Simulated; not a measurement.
# Mn4Ge4Er4, a composed functional: a self-consistent calculation at fixed positions

Program: an electronic-structure code (development build), plane waves with its own PAW datasets. The cell matches entry 1533946 of the Crystallography Open Database, at 1.027 times its volume per atom.

## Input

Lengths are in Å, energies in eV and positions fractional. Keys for the starting density, mixing and convergence are left out.

```yaml
crystal:
  lattice:
    - [7.04087, 0.0, 0.0]
    - [0.0, 4.115161, 0.0]
    - [0.0, 0.0, 8.162728]
  atoms:
    - { symbol: Mn, position: [0.1377, 0.25, 0.0574] }
    - { symbol: Mn, position: [0.3623, 0.75, 0.5574] }
    - { symbol: Mn, position: [0.6377, 0.25, 0.4426] }
    - { symbol: Mn, position: [0.8623, 0.75, 0.9426] }
    - { symbol: Ge, position: [0.269, 0.25, 0.3756] }
    - { symbol: Ge, position: [0.231, 0.75, 0.8756] }
    - { symbol: Ge, position: [0.769, 0.25, 0.1244] }
    - { symbol: Ge, position: [0.731, 0.75, 0.6244] }
    - { symbol: Er, position: [0.0276, 0.25, 0.678] }
    - { symbol: Er, position: [0.4724, 0.75, 0.178] }
    - { symbol: Er, position: [0.5276, 0.25, 0.822] }
    - { symbol: Er, position: [0.9724, 0.75, 0.322] }
kpoints:
  mp_grid: { grid: [3, 5, 3], shift: [0.5, 0.5, 0.0] }
magnetization:
  spin_polarized: false
scf:
  occupations: { method: fermi_dirac }
  lower_state_search: "off"
hamiltonian:
  pseudopotentials: { kind: paw }
  xc:
    exchange: { pbe: { weight: 1.0, kappa: 0.694, mu: 0.1071 } }
    correlation: pbe
basis:
  ecutwfc: 420
```

## Result

- Free energy: -80130.6478 eV per cell, -6677.5540 eV per atom (its zero depends on the PAW datasets)
- Energy extrapolated to zero smearing: -80129.3215 eV per cell
- Valence electrons: 204
- k-points at the start of the run: 12
- Spin: not polarised

Electrons near each atom are the smooth valence density's integral over a sphere (radii in Å: Mn 1.40, Ge 1.40, Er 1.40). The spheres may overlap, only waves up to 11 Å⁻¹ are summed, and the values aren't ionic charges.

| Atom | Electrons |
|---|---|
| Mn 1 | 14.31 |
| Mn 2 | 14.31 |
| Mn 3 | 14.31 |
| Mn 4 | 14.31 |
| Ge 5 | 13.05 |
| Ge 6 | 13.05 |
| Ge 7 | 13.05 |
| Ge 8 | 13.05 |
| Er 9 | 20.01 |
| Er 10 | 20.01 |
| Er 11 | 20.01 |
| Er 12 | 20.01 |

Long-wave Fourier components of the smooth valence density, as its integral over the cell times exp(-iG·r), in electrons:

| h k l | d, Å | Re | Im |
|---|---|---|---|
| 1 0 1 | 5.332 | 3.74 | 0.00 |
| 1 0 -1 | 5.332 | 3.74 | 0.00 |
| 0 0 2 | 4.081 | -5.49 | 0.00 |
| 0 1 1 | 3.675 | 12.0 | 0.00 |
| 0 1 -1 | 3.675 | -12.0 | 0.00 |
| 1 0 2 | 3.531 | 10.4 | 0.00 |
| 1 0 -2 | 3.531 | -10.4 | 0.00 |
| 2 0 0 | 3.520 | 11.8 | 0.00 |
| 1 1 1 | 3.258 | 2.05 | 0.00 |
| 1 1 -1 | 3.258 | 2.05 | 0.00 |
| 1 -1 1 | 3.258 | -2.05 | 0.00 |
| 1 -1 -1 | 3.258 | -2.05 | 0.00 |
| 2 0 1 | 3.233 | 10.3 | 0.00 |
| 2 0 -1 | 3.233 | -10.3 | 0.00 |

This state isn't known to be the ground state.
